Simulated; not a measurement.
# Mn2O4H4, a composed functional: a self-consistent calculation at fixed positions

Program: an electronic-structure code (development build), plane waves with its own PAW datasets. The cell is a known structure type with other elements put in, at an estimated volume. It was generated, and needn't be a real material.

## Input

Lengths are in Å, energies in eV and positions fractional. Keys for the starting density, mixing and convergence are left out.

```yaml
crystal:
  lattice:
    - [3.09967763, 0.0, 0.0]
    - [1.54983881, -6.32556267, 0.0]
    - [0.0, 0.0, -3.91346854]
  atoms:
    - { symbol: Mn, position: [0.6863, 0.6274, 0.75] }
    - { symbol: Mn, position: [0.3137, 0.3726, 0.25] }
    - { symbol: O, position: [0.2842, 0.4316, 0.75] }
    - { symbol: O, position: [0.7158, 0.5684, 0.25] }
    - { symbol: O, position: [0.0724, 0.8552, 0.75] }
    - { symbol: O, position: [0.9276, 0.1448, 0.25] }
    - { symbol: H, position: [0.006582, 0.986836, 0.618251] }
    - { symbol: H, position: [0.993418, 0.013164, 0.118251] }
    - { symbol: H, position: [0.993418, 0.013164, 0.381749] }
    - { symbol: H, position: [0.006582, 0.986836, 0.881749] }
kpoints:
  mp_grid: { grid: [6, 3, 5], shift: [0.0, 0.0, 0.0] }
magnetization:
  spin_polarized: false
scf:
  occupations: { method: methfessel_paxton, width: 0.011 }
  lower_state_search: "off"
hamiltonian:
  pseudopotentials: { kind: paw }
  xc: { exchange: { b88: 0.13, rpbe: 0.87 }, correlation: vwn5 }
basis:
  ecutwfc: 420
```

## Result

- Free energy: -10225.9275 eV per cell, -1022.5927 eV per atom (its zero depends on the PAW datasets)
- Energy extrapolated to zero smearing: -10225.9275 eV per cell
- Valence electrons: 58
- k-points at the start of the run: 30
- Spin: not polarised

Electrons near each atom are the smooth valence density's integral over a sphere (radii in Å: Mn 1.40, O 0.95, H 0.66). The spheres may overlap, only waves up to 11 Å⁻¹ are summed, and the values aren't ionic charges.

| Atom | Electrons |
|---|---|
| Mn 1 | 15.09 |
| Mn 2 | 15.09 |
| O 3 | 5.75 |
| O 4 | 5.75 |
| O 5 | 6.05 |
| O 6 | 6.05 |
| H 7 | 1.19 |
| H 8 | 1.19 |
| H 9 | 1.19 |
| H 10 | 1.19 |

Long-wave Fourier components of the smooth valence density, as its integral over the cell times exp(-iG·r), in electrons:

| h k l | d, Å | Re | Im |
|---|---|---|---|
| 0 1 0 | 6.326 | -19.2 | 0.00 |
| 0 1 1 | 3.328 | -19.4 | 0.00 |
| 0 1 -1 | 3.328 | 19.4 | 0.00 |
| 0 2 0 | 3.163 | 5.38 | 0.00 |
| 1 -1 0 | 2.498 | 25.5 | 0.00 |
| 1 2 0 | 2.498 | 25.5 | 0.00 |
| 0 2 1 | 2.460 | 4.60 | 0.00 |
| 0 2 -1 | 2.460 | -4.60 | 0.00 |
| 1 0 1 | 2.386 | -5.83 | 0.00 |
| 1 0 -1 | 2.386 | 5.83 | 0.00 |
| 1 1 1 | 2.386 | 5.83 | 0.00 |
| 1 1 -1 | 2.386 | -5.83 | 0.00 |
| 0 3 0 | 2.108 | 5.53 | 0.00 |
| 1 -1 1 | 2.105 | 7.11 | 0.00 |

This state isn't known to be the ground state.
